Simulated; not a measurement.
# Hf2Co4, PBE0: a self-consistent calculation at fixed positions

Program: an electronic-structure code (development build), plane waves with its own PAW datasets. The cell is strained, with displaced atoms. It was generated, and needn't be a real material.

## Input

Lengths are in Å, energies in eV and positions fractional. Keys for the starting density, mixing and convergence are left out.

```yaml
crystal:
  lattice:
    - [0.022907, 3.572741, 3.559521]
    - [3.624117, 0.007212, 3.575216]
    - [3.571684, 3.536004, 0.059644]
  atoms:
    - { symbol: Hf, position: [0.993191, 0.981907, 0.001801] }
    - { symbol: Hf, position: [0.316899, 0.207126, 0.284041] }
    - { symbol: Co, position: [0.633796, 0.546443, 0.628624] }
    - { symbol: Co, position: [0.128126, 0.5509, 0.64806] }
    - { symbol: Co, position: [0.647427, 0.622991, 0.150767] }
    - { symbol: Co, position: [0.64509, 0.070701, 0.601016] }
kpoints:
  mp_grid: { grid: [3, 3, 3], shift: [0, 0, 0] }
magnetization:
  spin_polarized: false
scf:
  occupations: { method: cold, width: 0.0199 }
hamiltonian:
  pseudopotentials: { kind: paw }
  xc: pbe0
basis:
  ecutwfc: 420
```

## Result

The hybrid ran on the mesh above. Its free energy and density were then corrected to a 5×4×5 mesh, by adding the change that a PBE run showed between the two meshes.

- Free energy: -51932.3518 eV per cell, -8655.3920 eV per atom (its zero depends on the PAW datasets)
- Valence electrons: 120
- k-points at the start of the run: 14
- Spin: not polarised

Electrons near each atom are the smooth valence density's integral over a sphere (radii in Å: Hf 1.40, Co 1.39). The spheres may overlap, only waves up to 11 Å⁻¹ are summed, and the values aren't ionic charges.

| Atom | Electrons |
|---|---|
| Hf 1 | 23.91 |
| Hf 2 | 23.99 |
| Co 3 | 16.97 |
| Co 4 | 16.87 |
| Co 5 | 16.96 |
| Co 6 | 16.96 |

Long-wave Fourier components of the smooth valence density, as its integral over the cell times exp(-iG·r), in electrons:

| h k l | d, Å | Re | Im |
|---|---|---|---|
| 1 1 1 | 4.143 | 7.66 | 2.81 |
| 0 1 0 | 4.131 | 1.11 | -4.96 |
| 1 0 0 | 4.108 | -5.04 | 5.45 |
| 0 0 1 | 4.051 | -5.63 | -1.41 |
| 0 1 1 | 3.586 | 6.07 | 1.29 |
| 1 0 1 | 3.550 | 9.35 | 11.2 |
| 1 1 0 | 3.537 | -4.82 | 5.64 |
| 1 2 1 | 2.545 | 33.6 | -9.32 |
| 1 -1 0 | 2.534 | 27.6 | -7.97 |
| 2 1 1 | 2.522 | 25.5 | -17.2 |
| 1 1 2 | 2.512 | 28.0 | 1.81 |
| 1 0 -1 | 2.492 | 29.3 | -7.40 |
| 0 1 -1 | 2.490 | 25.0 | 16.9 |
| 0 2 1 | 2.173 | -1.77 | 39.8 |

This state isn't known to be the ground state.
